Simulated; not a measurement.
# Re3Yb, r2SCAN +U: a self-consistent calculation at fixed positions

Program: an electronic-structure code (development build), plane waves with its own PAW datasets. The cell is a known structure type with other elements put in, at an estimated volume. It was generated, and needn't be a real material.

## Input

Lengths are in Å, energies in eV and positions fractional. Keys for the starting density, mixing and convergence are left out.

```yaml
crystal:
  lattice:
    - [3.97505611, 0.0, 0.0]
    - [0.0, 3.97505611, 0.0]
    - [0.0, 0.0, 3.97505611]
  atoms:
    - { symbol: Re, position: [0.0, 0.5, 0.5], spin: 2.0 }
    - { symbol: Re, position: [0.5, 0.0, 0.5], spin: -2.0 }
    - { symbol: Re, position: [0.5, 0.5, 0.0], spin: 2.0 }
    - { symbol: Yb, position: [0.0, 0.0, 0.0], spin: -1.0 }
kpoints:
  mp_grid: { grid: [5, 5, 5], shift: [0.0, 0.0, 0.0] }
magnetization:
  spin_polarized: true
scf:
  occupations: { method: fermi_dirac }
hamiltonian:
  pseudopotentials: { kind: paw }
  xc: r2scan
  hubbard:
    projectors: all-electron-ortho-atomic
    sites: [{ species: Yb, l: f, u_eff: 6.91 }]
basis:
  ecutwfc: 500
```

## Result

- Free energy: -46444.5895 eV per cell, -11611.1474 eV per atom (its zero depends on the PAW datasets)
- Energy extrapolated to zero smearing: -46444.5211 eV per cell
- Valence electrons: 69
- k-points at the start of the run: 18
- Spin: collinear
- Total spin moment of the cell: about -1.0 μB

Electrons near each atom are the smooth valence density's integral over a sphere (radii in Å: Re 1.40, Yb 1.40). The spheres may overlap, only waves up to 11 Å⁻¹ are summed, and the values aren't ionic charges. The spin moments are the program's own, from other spheres that don't overlap.

| Atom | Electrons | Spin moment, μB |
|---|---|---|
| Re 1 | 13.87 | -0.01 |
| Re 2 | 13.87 | 0.00 |
| Re 3 | 13.87 | -0.01 |
| Yb 4 | 22.66 | -1.01 |

Eigenvalues of the Hubbard occupation matrices (spin up; spin down):

- Yb 4 4f: 0.01 1.00 1.00 1.00 1.00 1.00 1.00; 1.00 1.00 1.00 1.00 1.00 1.00 1.00

Long-wave Fourier components of the smooth valence density, as its integral over the cell times exp(-iG·r), in electrons:

| h k l | d, Å | Re | Im |
|---|---|---|---|
| 0 0 1 | 3.975 | 8.41 | 0.00 |
| 0 1 0 | 3.975 | 8.41 | 0.00 |
| 1 0 0 | 3.975 | 8.41 | 0.00 |
| 0 1 1 | 2.811 | 7.99 | 0.00 |
| 0 1 -1 | 2.811 | 7.99 | 0.00 |
| 1 0 1 | 2.811 | 7.99 | 0.00 |
| 1 0 -1 | 2.811 | 7.99 | 0.00 |
| 1 1 0 | 2.811 | 7.99 | 0.00 |
| 1 -1 0 | 2.811 | 7.99 | 0.00 |
| 1 1 1 | 2.295 | 30.6 | 0.00 |
| 1 1 -1 | 2.295 | 30.6 | 0.00 |
| 1 -1 1 | 2.295 | 30.6 | 0.00 |
| 1 -1 -1 | 2.295 | 30.6 | 0.00 |
| 0 0 2 | 1.988 | 24.9 | 0.00 |

This state isn't known to be the ground state.
